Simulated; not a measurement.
# CdNi4N2Mn3, r2SCAN +U: a self-consistent calculation at fixed positions

Program: an electronic-structure code (development build), plane waves with its own PAW datasets. The cell is a stack of two films. It was generated, and needn't be a real material.

## Input

Lengths are in Å, energies in eV and positions fractional. Keys for the starting density, mixing and convergence are left out.

```yaml
crystal:
  lattice:
    - [3.816805, -0.012804, -0.003862]
    - [-0.012804, 3.85103, -0.010458]
    - [-0.008567, -0.023203, 8.56649]
  atoms:
    - { symbol: Cd, position: [0.425529, 0.796202, 0.105086], spin: 0.0 }
    - { symbol: Ni, position: [0.937832, 0.815187, 0.349206], spin: 2.0 }
    - { symbol: Ni, position: [0.911128, 0.344, 0.100904], spin: 2.0 }
    - { symbol: Ni, position: [0.396998, 0.331012, 0.347188], spin: 2.0 }
    - { symbol: "N", position: [0.887893, 0.319757, 0.305218], spin: 0.0 }
    - { symbol: Ni, position: [0.027598, 0.748151, 0.830113], spin: 2.0 }
    - { symbol: Mn, position: [0.493403, 0.6911, 0.612366], spin: 4.5 }
    - { symbol: Mn, position: [0.493473, 0.17458, 0.82835], spin: 4.5 }
    - { symbol: Mn, position: [0.964663, 0.243021, 0.609172], spin: 4.5 }
    - { symbol: "N", position: [0.456887, 0.209771, 0.612218], spin: 0.0 }
kpoints:
  mp_grid: { grid: [5, 5, 2], shift: [0.5, 0.0, 0.0] }
magnetization:
  spin_polarized: true
scf:
  occupations: { method: cold, width: 0.2516 }
hamiltonian:
  pseudopotentials: { kind: paw }
  xc: r2scan
  hubbard:
    projectors: all-electron-ortho-atomic
    sites:
      - { species: Mn, l: d, u_eff: 2.6 }
      - { species: Ni, l: d, u_eff: 5.09 }
basis:
  ecutwfc: 500
```

## Result

- Free energy: -44119.8291 eV per cell, -4411.9829 eV per atom (its zero depends on the PAW datasets)
- Energy extrapolated to zero smearing: -44119.8319 eV per cell
- Valence electrons: 147
- k-points at the start of the run: 26
- Spin: collinear
- Total spin moment of the cell: about 7.3 μB

Electrons near each atom are the smooth valence density's integral over a sphere (radii in Å: Cd 1.40, Ni 1.38, N 1.02, Mn 1.40). The spheres may overlap, only waves up to 11 Å⁻¹ are summed, and the values aren't ionic charges. The spin moments are the program's own, from other spheres that don't overlap.

| Atom | Electrons | Spin moment, μB |
|---|---|---|
| Cd 1 | 18.85 | -0.03 |
| Ni 2 | 17.81 | 0.89 |
| Ni 3 | 18.03 | 0.67 |
| Ni 4 | 18.00 | 0.79 |
| N 5 | 5.09 | -0.08 |
| Ni 6 | 17.54 | 0.93 |
| Mn 7 | 14.90 | -3.37 |
| Mn 8 | 14.62 | 3.44 |
| Mn 9 | 14.93 | 3.42 |
| N 10 | 5.33 | 0.01 |

Long-wave Fourier components of the smooth valence density, as its integral over the cell times exp(-iG·r), in electrons:

| h k l | d, Å | Re | Im |
|---|---|---|---|
| 0 0 1 | 8.566 | -3.09 | -5.58 |
| 0 0 2 | 4.283 | -14.9 | -3.47 |
| 0 1 0 | 3.851 | -4.54 | -0.59 |
| 1 0 0 | 3.817 | 2.90 | -1.82 |
| 0 1 -1 | 3.519 | 4.95 | 0.38 |
| 0 1 1 | 3.505 | -0.18 | 15.4 |
| 1 0 -1 | 3.489 | -0.24 | 3.05 |
| 1 0 1 | 3.484 | 3.92 | -3.62 |
| 0 1 -2 | 2.871 | 2.36 | -8.59 |
| 0 1 2 | 2.856 | -7.36 | 6.56 |
| 0 0 3 | 2.856 | 7.31 | -11.9 |
| 1 0 -2 | 2.852 | -8.98 | -7.89 |
| 1 0 2 | 2.847 | 2.34 | 11.6 |
| 1 -1 0 | 2.720 | -7.10 | -4.57 |

A later search on this cell and these settings reached a state 9.3 meV per atom lower, so the state above isn't the ground state.
